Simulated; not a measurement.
# Al4I2O8GdLu, PBE: a self-consistent calculation at fixed positions

Program: an electronic-structure code (development build), plane waves with its own PAW datasets. The cell is a crystal's, with a point defect. It was generated, and needn't be a real material.

## Input

Lengths are in Å, energies in eV and positions fractional. Keys for the starting density, mixing and convergence are left out.

```yaml
crystal:
  lattice:
    - [7.424236, 0.142469, 0.012875]
    - [0.071235, 3.614954, -0.02525]
    - [0.01587, -0.062251, 9.020364]
  atoms:
    - { symbol: Al, position: [0.256218, 0.505082, 0.740518] }
    - { symbol: Al, position: [0.752122, 0.494827, 0.741343] }
    - { symbol: Al, position: [0.258773, 0.506782, 0.26551] }
    - { symbol: Al, position: [0.745054, 0.486988, 0.258473] }
    - { symbol: I, position: [0.011405, 0.005598, 0.506029] }
    - { symbol: I, position: [0.504076, 0.980864, 0.49847] }
    - { symbol: O, position: [0.247394, 0.998274, 0.855147] }
    - { symbol: O, position: [0.756053, 0.018747, 0.850648] }
    - { symbol: O, position: [3.3e-05, 0.516222, 0.860881] }
    - { symbol: O, position: [0.507798, 0.499604, 0.856108] }
    - { symbol: O, position: [0.248931, 0.012755, 0.137712] }
    - { symbol: O, position: [0.756418, 0.010215, 0.143477] }
    - { symbol: O, position: [0.988542, 0.501201, 0.135186] }
    - { symbol: O, position: [0.487507, 0.501353, 0.141383] }
    - { symbol: Gd, position: [0.993435, 0.988898, 0.002471] }
    - { symbol: Lu, position: [0.499395, 0.030339, 0.989283] }
kpoints:
  mp_grid: { grid: [3, 5, 2], shift: [0.0, 0.5, 0.5] }
magnetization:
  spin_polarized: false
scf:
  occupations: { method: fermi_dirac }
  lower_state_search: "off"
hamiltonian:
  pseudopotentials: { kind: paw }
  xc: pbe
basis:
  ecutwfc: 420
```

## Result

- Free energy: -45783.2852 eV per cell, -2861.4553 eV per atom (its zero depends on the PAW datasets)
- Energy extrapolated to zero smearing: -45782.9715 eV per cell
- Valence electrons: 137
- k-points at the start of the run: 15
- Spin: not polarised

Electrons near each atom are the smooth valence density's integral over a sphere (radii in Å: Al 1.40, I 1.40, O 0.95, Gd 1.40, Lu 1.40). The spheres may overlap, only waves up to 11 Å⁻¹ are summed, and the values aren't ionic charges.

| Atom | Electrons |
|---|---|
| Al 1 | 1.96 |
| Al 2 | 2.08 |
| Al 3 | 1.91 |
| Al 4 | 1.99 |
| I 5 | 15.05 |
| I 6 | 15.06 |
| O 7 | 5.69 |
| O 8 | 5.71 |
| O 9 | 5.68 |
| O 10 | 5.74 |
| O 11 | 5.65 |
| O 12 | 5.69 |
| O 13 | 5.68 |
| O 14 | 5.69 |
| Gd 15 | 16.33 |
| Lu 16 | 23.26 |

Long-wave Fourier components of the smooth valence density, as its integral over the cell times exp(-iG·r), in electrons:

| h k l | d, Å | Re | Im |
|---|---|---|---|
| 0 0 1 | 9.020 | 37.5 | 2.22 |
| 1 0 0 | 7.420 | -6.72 | 0.09 |
| 1 0 1 | 5.741 | -6.45 | 0.32 |
| 1 0 -1 | 5.719 | -6.11 | 1.97 |
| 0 0 2 | 4.510 | 46.2 | 1.40 |
| 1 0 2 | 3.861 | -6.36 | -4.92 |
| 1 0 -2 | 3.847 | -5.85 | 3.33 |
| 2 0 0 | 3.710 | 51.8 | 0.56 |
| 0 1 0 | 3.613 | 50.9 | -2.48 |
| 2 0 1 | 3.436 | 9.89 | 5.57 |
| 2 0 -1 | 3.426 | 6.65 | 2.93 |
| 0 1 -1 | 3.370 | 7.33 | -5.50 |
| 0 1 1 | 3.338 | 6.94 | -2.50 |
| 1 1 0 | 3.299 | -5.28 | 2.65 |

This state isn't known to be the ground state.
